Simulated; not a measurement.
# Zn2Br4, r2SCAN: a self-consistent calculation at fixed positions

Program: an electronic-structure code (development build), plane waves with its own PAW datasets. The cell is strained, with displaced atoms. It was generated, and needn't be a real material.

## Input

Lengths are in Å, energies in eV and positions fractional. Keys for the starting density, mixing and convergence are left out.

```yaml
crystal:
  lattice:
    - [5.773083, 3.391103, -0.035958]
    - [-1.951931, 3.438856, 0.075807]
    - [-0.075218, -2.19658, 5.96389]
  atoms:
    - { symbol: Zn, position: [0.993345, 0.018952, 0.023315] }
    - { symbol: Zn, position: [0.472975, 0.564397, 0.003883] }
    - { symbol: Br, position: [0.133102, 0.390739, 0.767099] }
    - { symbol: Br, position: [0.611334, 0.854592, 0.774571] }
    - { symbol: Br, position: [0.403647, 0.145011, 0.269374] }
    - { symbol: Br, position: [0.868098, 0.662044, 0.2405] }
kpoints:
  mp_grid: { grid: [3, 5, 3], shift: [0.0, 0.5, 0.0] }
magnetization:
  spin_polarized: false
scf:
  occupations: { method: fermi_dirac, width: 0.0433 }
  lower_state_search: "off"
hamiltonian:
  pseudopotentials: { kind: paw }
  xc: r2scan
basis:
  ecutwfc: 500
```

## Result

- Free energy: -17828.1567 eV per cell, -2971.3594 eV per atom (its zero depends on the PAW datasets)
- Energy extrapolated to zero smearing: -17828.1567 eV per cell
- Valence electrons: 52
- k-points at the start of the run: 23
- Spin: not polarised

Electrons near each atom are the smooth valence density's integral over a sphere (radii in Å: Zn 1.40, Br 1.40). The spheres may overlap, only waves up to 11 Å⁻¹ are summed, and the values aren't ionic charges.

| Atom | Electrons |
|---|---|
| Zn 1 | 10.85 |
| Zn 2 | 11.09 |
| Br 3 | 6.10 |
| Br 4 | 6.13 |
| Br 5 | 6.09 |
| Br 6 | 6.11 |

Long-wave Fourier components of the smooth valence density, as its integral over the cell times exp(-iG·r), in electrons:

| h k l | d, Å | Re | Im |
|---|---|---|---|
| 1 0 0 | 6.568 | -1.31 | -0.97 |
| 0 0 1 | 5.992 | 22.2 | -1.85 |
| 1 0 -1 | 4.928 | -0.88 | 0.38 |
| 1 0 1 | 4.053 | 1.56 | -1.59 |
| 0 1 0 | 3.797 | 0.39 | 3.50 |
| 0 1 -1 | 3.709 | 0.62 | 5.48 |
| 1 1 -1 | 3.348 | 14.8 | -1.30 |
| 1 -1 0 | 3.346 | 16.8 | 6.32 |
| 2 0 0 | 3.284 | 18.0 | 3.48 |
| 1 1 0 | 3.232 | 4.29 | -1.30 |
| 2 0 -1 | 3.148 | 4.11 | 4.69 |
| 1 -1 1 | 3.124 | 3.78 | 4.96 |
| 0 0 2 | 2.996 | 5.38 | -1.01 |
| 1 0 -2 | 2.950 | -0.24 | 1.77 |

This state isn't known to be the ground state.
